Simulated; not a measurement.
# F6I2Zr, r2SCAN: a self-consistent calculation at fixed positions

Program: an electronic-structure code (development build), plane waves with its own PAW datasets. The cell is a known structure type with other elements put in, at an estimated volume. It was generated, and needn't be a real material.

## Input

Lengths are in Å, energies in eV and positions fractional. Keys for the starting density, mixing and convergence are left out.

```yaml
crystal:
  lattice:
    - [6.096672, 0.0, 0.0]
    - [-3.048336, 5.279876, 0.0]
    - [0.0, 0.0, 4.770448]
  atoms:
    - { symbol: F, position: [0.167, 0.833, 0.206] }
    - { symbol: F, position: [0.167, 0.334, 0.206] }
    - { symbol: F, position: [0.666, 0.833, 0.206] }
    - { symbol: F, position: [0.833, 0.167, 0.794] }
    - { symbol: F, position: [0.334, 0.167, 0.794] }
    - { symbol: F, position: [0.833, 0.666, 0.794] }
    - { symbol: I, position: [0.3333, 0.6667, 0.691] }
    - { symbol: I, position: [0.6667, 0.3333, 0.309] }
    - { symbol: Zr, position: [0.0, 0.0, 0.0] }
kpoints:
  mp_grid: { grid: [4, 4, 4], shift: [0.0, 0.0, 0.0] }
magnetization:
  spin_polarized: false
scf:
  occupations: { method: fermi_dirac, width: 0.109 }
  lower_state_search: "off"
hamiltonian:
  pseudopotentials: { kind: paw }
  xc: r2scan
basis:
  ecutwfc: 500
```

## Result

- Free energy: -24110.8921 eV per cell, -2678.9880 eV per atom (its zero depends on the PAW datasets)
- Energy extrapolated to zero smearing: -24110.6653 eV per cell
- Valence electrons: 88
- k-points at the start of the run: 24
- Spin: not polarised

Electrons near each atom are the smooth valence density's integral over a sphere (radii in Å: F 0.96, I 1.40, Zr 1.40). The spheres may overlap, only waves up to 11 Å⁻¹ are summed, and the values aren't ionic charges.

| Atom | Electrons |
|---|---|
| F 1 | 6.72 |
| F 2 | 6.72 |
| F 3 | 6.72 |
| F 4 | 6.72 |
| F 5 | 6.72 |
| F 6 | 6.72 |
| I 7 | 14.67 |
| I 8 | 14.67 |
| Zr 9 | 10.43 |

Long-wave Fourier components of the smooth valence density, as its integral over the cell times exp(-iG·r), in electrons:

| h k l | d, Å | Re | Im |
|---|---|---|---|
| 0 1 0 | 5.280 | 1.46 | 0.00 |
| 1 0 0 | 5.280 | 1.46 | 0.00 |
| 1 -1 0 | 5.280 | 1.44 | 0.00 |
| 0 0 1 | 4.770 | 9.30 | 0.00 |
| 0 1 1 | 3.540 | 4.15 | 0.00 |
| 0 1 -1 | 3.540 | 20.8 | 0.00 |
| 1 0 1 | 3.540 | 20.8 | 0.00 |
| 1 0 -1 | 3.540 | 4.15 | 0.00 |
| 1 -1 1 | 3.540 | 4.16 | 0.00 |
| 1 -1 -1 | 3.540 | 20.8 | 0.00 |
| 1 1 0 | 3.048 | 14.9 | 0.00 |
| 2 -1 0 | 3.048 | 14.9 | 0.00 |
| 1 -2 0 | 3.048 | 14.9 | 0.00 |
| 0 2 0 | 2.640 | -19.2 | 0.00 |

This state isn't known to be the ground state.
